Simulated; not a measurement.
# Ag2Gd2, PBE: a self-consistent calculation at fixed positions

Program: an electronic-structure code (development build), plane waves with its own PAW datasets. The cell matches entry 1509360 of the Crystallography Open Database, at 0.971 times its volume per atom.

## Input

Lengths are in Å, energies in eV and positions fractional. Keys for the starting density, mixing and convergence are left out.

```yaml
crystal:
  lattice:
    - [3.60402236, 0.0, 0.0]
    - [0.0, 3.60402236, 0.0]
    - [0.0, 0.0, 7.20804472]
  atoms:
    - { symbol: Ag, position: [0.0, 0.0, 0.0] }
    - { symbol: Ag, position: [0.0, 0.0, 0.5] }
    - { symbol: Gd, position: [0.5, 0.5, 0.25] }
    - { symbol: Gd, position: [0.5, 0.5, 0.75] }
kpoints:
  mp_grid: { grid: [5, 5, 3], shift: [0.5, 0.5, 0.0] }
magnetization:
  spin_polarized: true
scf:
  occupations: { method: fermi_dirac, width: 0.1018 }
hamiltonian:
  pseudopotentials: { kind: paw }
  xc: pbe
basis:
  ecutwfc: 420
```

## Result

- Free energy: -33846.7599 eV per cell, -8461.6900 eV per atom (its zero depends on the PAW datasets)
- Energy extrapolated to zero smearing: -33846.6735 eV per cell
- Valence electrons: 74
- k-points at the start of the run: 12
- Spin: collinear
- Total spin moment of the cell: about 14.5 μB

Electrons near each atom are the smooth valence density's integral over a sphere (radii in Å: Ag 1.40, Gd 1.40). The spheres may overlap, only waves up to 11 Å⁻¹ are summed, and the values aren't ionic charges. The spin moments are the program's own, from other spheres that don't overlap.

| Atom | Electrons | Spin moment, μB |
|---|---|---|
| Ag 1 | 18.16 | 0.04 |
| Ag 2 | 18.16 | 0.04 |
| Gd 3 | 15.74 | 7.03 |
| Gd 4 | 15.74 | 7.03 |

Long-wave Fourier components of the smooth valence density, as its integral over the cell times exp(-iG·r), in electrons:

| h k l | d, Å | Re | Im |
|---|---|---|---|
| 0 0 2 | 3.604 | 4.51 | 0.00 |
| 0 1 0 | 3.604 | 4.51 | 0.00 |
| 1 0 0 | 3.604 | 4.51 | 0.00 |
| 0 1 2 | 2.548 | 39.7 | 0.00 |
| 0 1 -2 | 2.548 | 39.7 | 0.00 |
| 1 0 2 | 2.548 | 39.7 | 0.00 |
| 1 0 -2 | 2.548 | 39.7 | 0.00 |
| 1 1 0 | 2.548 | 39.7 | 0.00 |
| 1 -1 0 | 2.548 | 39.7 | 0.00 |
| 1 1 2 | 2.081 | 3.43 | 0.00 |
| 1 1 -2 | 2.081 | 3.43 | 0.00 |
| 1 -1 2 | 2.081 | 3.43 | 0.00 |
| 1 -1 -2 | 2.081 | 3.43 | 0.00 |
| 0 0 4 | 1.802 | 25.1 | 0.00 |

This state isn't known to be the ground state.
